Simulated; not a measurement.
# Ga6Hf10, r2SCAN: a self-consistent calculation at fixed positions

Program: an electronic-structure code (development build), plane waves with its own PAW datasets. The cell is a known structure type with other elements put in, at an estimated volume. It was generated, and needn't be a real material.

## Input

Lengths are in Å, energies in eV and positions fractional. Keys for the starting density, mixing and convergence are left out.

```yaml
crystal:
  lattice:
    - [8.084734, 0.0, 0.0]
    - [-4.042367, 7.001586, 0.0]
    - [0.0, 0.0, 5.537502]
  atoms:
    - { symbol: Ga, position: [0.615, 0.0, 0.25] }
    - { symbol: Ga, position: [0.615, 0.615, 0.75] }
    - { symbol: Ga, position: [0.0, 0.615, 0.25] }
    - { symbol: Ga, position: [0.385, 0.0, 0.75] }
    - { symbol: Ga, position: [0.385, 0.385, 0.25] }
    - { symbol: Ga, position: [0.0, 0.385, 0.75] }
    - { symbol: Hf, position: [0.3333, 0.6667, 0.0] }
    - { symbol: Hf, position: [0.6666, 0.3333, 0.5] }
    - { symbol: Hf, position: [0.6667, 0.3333, 0.0] }
    - { symbol: Hf, position: [0.3334, 0.6667, 0.5] }
    - { symbol: Hf, position: [0.24, 0.0, 0.25] }
    - { symbol: Hf, position: [0.24, 0.24, 0.75] }
    - { symbol: Hf, position: [0.0, 0.24, 0.25] }
    - { symbol: Hf, position: [0.76, 0.0, 0.75] }
    - { symbol: Hf, position: [0.76, 0.76, 0.25] }
    - { symbol: Hf, position: [0.0, 0.76, 0.75] }
kpoints:
  mp_grid: { grid: [3, 3, 3], shift: [0.0, 0.0, 0.5] }
magnetization:
  spin_polarized: false
scf:
  occupations: { method: fermi_dirac }
  lower_state_search: "off"
hamiltonian:
  pseudopotentials: { kind: paw }
  xc: r2scan
basis:
  ecutwfc: 500
```

## Result

- Free energy: -180080.3151 eV per cell, -11255.0197 eV per atom (its zero depends on the PAW datasets)
- Energy extrapolated to zero smearing: -180080.0790 eV per cell
- Valence electrons: 338
- k-points at the start of the run: 10
- Spin: not polarised

Electrons near each atom are the smooth valence density's integral over a sphere (radii in Å: Ga 1.40, Hf 1.40). The spheres may overlap, only waves up to 11 Å⁻¹ are summed, and the values aren't ionic charges.

| Atom | Electrons |
|---|---|
| Ga 1 | 12.41 |
| Ga 2 | 12.40 |
| Ga 3 | 12.40 |
| Ga 4 | 12.41 |
| Ga 5 | 12.40 |
| Ga 6 | 12.40 |
| Hf 7 | 24.04 |
| Hf 8 | 24.04 |
| Hf 9 | 24.04 |
| Hf 10 | 24.04 |
| Hf 11 | 23.81 |
| Hf 12 | 23.81 |
| Hf 13 | 23.81 |
| Hf 14 | 23.81 |
| Hf 15 | 23.81 |
| Hf 16 | 23.81 |

Long-wave Fourier components of the smooth valence density, as its integral over the cell times exp(-iG·r), in electrons:

| h k l | d, Å | Re | Im |
|---|---|---|---|
| 0 1 0 | 7.002 | -6.08 | 0.00 |
| 1 0 0 | 7.002 | -6.10 | 0.00 |
| 1 -1 0 | 7.002 | -6.10 | 0.00 |
| 1 0 1 | 4.343 | 0.02 | 0.00 |
| 1 0 -1 | 4.343 | 0.02 | 0.00 |
| 1 -1 1 | 4.343 | -0.02 | 0.00 |
| 1 -1 -1 | 4.343 | -0.02 | 0.00 |
| 1 1 0 | 4.042 | 17.6 | 0.00 |
| 1 -2 0 | 4.042 | 17.6 | 0.00 |
| 2 -1 0 | 4.042 | 17.6 | 0.00 |
| 0 2 0 | 3.501 | -51.1 | 0.00 |
| 2 0 0 | 3.501 | -51.0 | 0.00 |
| 2 -2 0 | 3.501 | -51.0 | 0.00 |
| 1 1 1 | 3.265 | -24.1 | 0.00 |

This state isn't known to be the ground state.
